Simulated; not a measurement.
# Ba2O6Cr2, r2SCAN +U: a self-consistent calculation at fixed positions

Program: an electronic-structure code (development build), plane waves with its own PAW datasets. The cell is a known structure type with other elements put in, at an estimated volume. It was generated, and needn't be a real material.

## Input

Lengths are in Å, energies in eV and positions fractional. Keys for the starting density, mixing and convergence are left out.

```yaml
crystal:
  lattice:
    - [4.03881881, 4.03881881, 0.0]
    - [4.03881881, -4.03881881, 0.0]
    - [0.0, 0.0, 4.03881881]
  atoms:
    - { symbol: Ba, position: [0.0, 0.0, 0.0] }
    - { symbol: Ba, position: [0.5, 0.5, 0.0] }
    - { symbol: O, position: [0.0, 0.5, 0.0] }
    - { symbol: O, position: [0.5, 0.0, 0.0] }
    - { symbol: O, position: [0.25, 0.75, 0.5] }
    - { symbol: O, position: [0.75, 0.25, 0.5] }
    - { symbol: O, position: [0.25, 0.25, 0.5] }
    - { symbol: O, position: [0.75, 0.75, 0.5] }
    - { symbol: Cr, position: [0.0, 0.5, 0.5] }
    - { symbol: Cr, position: [0.5, 0.0, 0.5] }
kpoints:
  mp_grid: { grid: [3, 3, 5], shift: [0.0, 0.0, 0.5] }
magnetization:
  spin_polarized: true
scf:
  occupations: { method: fermi_dirac }
hamiltonian:
  pseudopotentials: { kind: paw }
  xc: r2scan
  hubbard:
    projectors: all-electron-ortho-atomic
    sites: [{ species: Cr, l: d, u_eff: 2.11 }]
basis:
  ecutwfc: 500
```

## Result

- Free energy: -22112.2602 eV per cell, -2211.2260 eV per atom (its zero depends on the PAW datasets)
- Energy extrapolated to zero smearing: -22112.1390 eV per cell
- Valence electrons: 84
- k-points at the start of the run: 9
- Spin: collinear
- Total spin moment of the cell: about 4.0 μB

Electrons near each atom are the smooth valence density's integral over a sphere (radii in Å: Ba 1.40, O 0.95, Cr 1.40). The spheres may overlap, only waves up to 11 Å⁻¹ are summed, and the values aren't ionic charges. The spin moments are the program's own, from other spheres that don't overlap.

| Atom | Electrons | Spin moment, μB |
|---|---|---|
| Ba 1 | 7.40 | -0.01 |
| Ba 2 | 7.40 | -0.01 |
| O 3 | 5.67 | -0.18 |
| O 4 | 5.67 | -0.18 |
| O 5 | 5.67 | -0.18 |
| O 6 | 5.67 | -0.18 |
| O 7 | 5.67 | -0.18 |
| O 8 | 5.67 | -0.18 |
| Cr 9 | 13.68 | 2.19 |
| Cr 10 | 13.68 | 2.19 |

Long-wave Fourier components of the smooth valence density, as the integral over the cell of the density times exp(-iG·r), in electrons:

| h k l | d, Å | Re | Im |
|---|---|---|---|
| 0 0 1 | 4.039 | -21.2 | 0.00 |
| 1 1 0 | 4.039 | -21.2 | 0.00 |
| 1 -1 0 | 4.039 | -21.2 | 0.00 |
| 0 2 0 | 2.856 | 15.2 | 0.00 |
| 1 1 1 | 2.856 | 15.2 | 0.00 |
| 1 1 -1 | 2.856 | 15.2 | 0.00 |
| 1 -1 1 | 2.856 | 15.2 | 0.00 |
| 1 -1 -1 | 2.856 | 15.2 | 0.00 |
| 2 0 0 | 2.856 | 15.2 | 0.00 |
| 0 2 1 | 2.332 | 10.4 | 0.00 |
| 0 2 -1 | 2.332 | 10.4 | 0.00 |
| 2 0 1 | 2.332 | 10.4 | 0.00 |
| 2 0 -1 | 2.332 | 10.4 | 0.00 |
| 0 0 2 | 2.019 | 33.5 | 0.00 |

This state isn't known to be the ground state.
